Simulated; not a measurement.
# Zn2CdCuRu2O4, a composed functional +U: a self-consistent calculation at fixed positions

Program: an electronic-structure code (development build), plane waves with its own PAW datasets. The cell is a stack of two films. It was generated, and needn't be a real material.

## Input

Lengths are in Å, energies in eV and positions fractional. Keys for the starting density, mixing and convergence are left out.

```yaml
crystal:
  lattice:
    - [6.183883, 0.192253, 0.075777]
    - [-0.146332, -4.630326, -0.152982]
    - [0.071985, 0.190931, 5.777787]
  atoms:
    - { symbol: Zn, position: [0.76722, 0.164288, 0.215115] }
    - { symbol: Zn, position: [0.281205, 0.145624, 0.214311] }
    - { symbol: Cd, position: [0.496399, 0.630884, 0.230733] }
    - { symbol: Cu, position: [0.006257, 0.666733, 0.222708] }
    - { symbol: Ru, position: [0.21802, 0.748113, 0.866173] }
    - { symbol: Ru, position: [0.754639, 0.237451, 0.867469] }
    - { symbol: O, position: [0.753926, 0.034831, 0.54162] }
    - { symbol: O, position: [0.269124, 0.91261, 0.570863] }
    - { symbol: O, position: [0.023862, 0.435325, 0.687512] }
    - { symbol: O, position: [0.547443, 0.522082, 0.720592] }
kpoints:
  mp_grid: { grid: [3, 4, 3], shift: [0.0, 0.0, 0.5] }
magnetization:
  spin_polarized: false
scf:
  occupations: { method: cold, width: 0.1275 }
  lower_state_search: "off"
hamiltonian:
  pseudopotentials: { kind: paw }
  xc:
    exchange: { pbe: { weight: 1.0, kappa: 0.469, mu: 0.2489 } }
    correlation: pbe
  hubbard:
    projectors: all-electron-ortho-atomic
    sites: [{ species: Cu, l: d, u_eff: 5.42 }]
basis:
  ecutwfc: 420
```

## Result

- Free energy: -35568.6836 eV per cell, -3556.8684 eV per atom (its zero depends on the PAW datasets)
- Energy extrapolated to zero smearing: -35568.6816 eV per cell
- Valence electrons: 119
- k-points at the start of the run: 19
- Spin: not polarised

Electrons near each atom are the smooth valence density's integral over a sphere (radii in Å: Zn 1.40, Cd 1.40, Cu 1.40, Ru 1.40, O 0.95). The spheres may overlap, only waves up to 11 Å⁻¹ are summed, and the values aren't ionic charges.

| Atom | Electrons |
|---|---|
| Zn 1 | 11.89 |
| Zn 2 | 11.08 |
| Cd 3 | 18.67 |
| Cu 4 | 18.29 |
| Ru 5 | 14.97 |
| Ru 6 | 15.09 |
| O 7 | 5.46 |
| O 8 | 5.44 |
| O 9 | 5.40 |
| O 10 | 5.33 |

Eigenvalues of the Hubbard occupation matrices (for one spin):

- Cu 4 3d: 0.97 0.99 0.99 0.99 0.99

Long-wave Fourier components of the smooth valence density, as its integral over the cell times exp(-iG·r), in electrons:

| h k l | d, Å | Re | Im |
|---|---|---|---|
| 1 0 0 | 6.174 | 1.64 | 0.20 |
| 0 0 1 | 5.767 | 14.5 | -20.7 |
| 0 1 0 | 4.616 | -7.94 | 10.4 |
| 1 0 1 | 4.261 | 1.04 | 1.94 |
| 1 0 -1 | 4.170 | 2.81 | -2.47 |
| 1 -1 0 | 3.811 | -25.4 | -1.56 |
| 0 1 -1 | 3.724 | -15.5 | -2.94 |
| 1 1 0 | 3.593 | 27.8 | 2.79 |
| 0 1 1 | 3.495 | 3.97 | 2.06 |
| 1 -1 1 | 3.282 | -13.9 | -19.3 |
| 1 1 -1 | 3.103 | 6.68 | -9.48 |
| 2 0 0 | 3.087 | -7.44 | -1.23 |
| 1 -1 -1 | 3.086 | -5.61 | 11.1 |
| 1 1 1 | 2.999 | 15.5 | 14.8 |

This state isn't known to be the ground state.
